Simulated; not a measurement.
# Sm4Se3O4, r2SCAN: a self-consistent calculation at fixed positions

Program: an electronic-structure code (development build), plane waves with its own PAW datasets. The cell matches entry 4305047 of the Crystallography Open Database, at 1.012 times its volume per atom.

## Input

Lengths are in Å, energies in eV and positions fractional. Keys for the starting density, mixing and convergence are left out.

```yaml
crystal:
  lattice:
    - [-8.434978, 0.0, 0.0]
    - [0.0, -3.956431, 0.0]
    - [0.0, 1.978216, 6.344859]
  atoms:
    - { symbol: Sm, position: [0.0, 0.0, 0.0] }
    - { symbol: Sm, position: [0.5, 0.01838, 0.03676] }
    - { symbol: Sm, position: [0.7635, 0.68272, 0.36544] }
    - { symbol: Sm, position: [0.2365, 0.68272, 0.36544] }
    - { symbol: Se, position: [0.6455, 0.35568, 0.71136] }
    - { symbol: Se, position: [0.3545, 0.35568, 0.71136] }
    - { symbol: Se, position: [0.0, 0.31079, 0.62158] }
    - { symbol: O, position: [0.7544, 0.0874, 0.1748] }
    - { symbol: O, position: [0.2456, 0.0874, 0.1748] }
    - { symbol: O, position: [0.0, 0.5868, 0.1736] }
    - { symbol: O, position: [0.5, 0.615, 0.23] }
kpoints:
  mp_grid: { grid: [2, 5, 3], shift: [0.0, 0.0, 0.0] }
magnetization:
  spin_polarized: false
scf:
  occupations: { method: fermi_dirac }
hamiltonian:
  pseudopotentials: { kind: paw }
  xc: r2scan
basis:
  ecutwfc: 500
```

## Result

- Free energy: -51742.3258 eV per cell, -4703.8478 eV per atom (its zero depends on the PAW datasets)
- Energy extrapolated to zero smearing: -51741.8776 eV per cell
- Valence electrons: 136
- k-points at the start of the run: 16 (the crystal's symmetry wasn't imposed)
- Spin: not polarised

Electrons near each atom are the smooth valence density's integral over a sphere (radii in Å: Sm 1.40, Se 1.40, O 0.95). The spheres may overlap, only waves up to 11 Å⁻¹ are summed, and the values aren't ionic charges.

| Atom | Electrons |
|---|---|
| Sm 1 | 13.71 |
| Sm 2 | 13.73 |
| Sm 3 | 13.68 |
| Sm 4 | 13.68 |
| Se 5 | 15.09 |
| Se 6 | 15.09 |
| Se 7 | 15.10 |
| O 8 | 5.72 |
| O 9 | 5.73 |
| O 10 | 5.75 |
| O 11 | 5.70 |

Long-wave Fourier components of the smooth valence density, as its integral over the cell times exp(-iG·r), in electrons:

| h k l | d, Å | Re | Im |
|---|---|---|---|
| 1 0 0 | 8.435 | -0.55 | 0.00 |
| 0 0 1 | 6.345 | -0.24 | -5.93 |
| 1 0 1 | 5.071 | -5.05 | -5.21 |
| 1 0 -1 | 5.071 | -5.05 | 5.21 |
| 2 0 0 | 4.218 | 6.78 | 0.00 |
| 0 1 -1 | 3.777 | -7.14 | 12.5 |
| 0 1 0 | 3.777 | -7.15 | -12.5 |
| 2 0 1 | 3.512 | 23.7 | 14.2 |
| 2 0 -1 | 3.512 | 23.7 | -14.2 |
| 1 1 -1 | 3.447 | 3.55 | -2.07 |
| 1 -1 1 | 3.447 | 3.54 | 2.09 |
| 1 1 0 | 3.447 | 3.55 | 2.08 |
| 1 -1 0 | 3.447 | 3.54 | -2.10 |
| 0 0 2 | 3.172 | -17.1 | -20.5 |

This state isn't known to be the ground state.
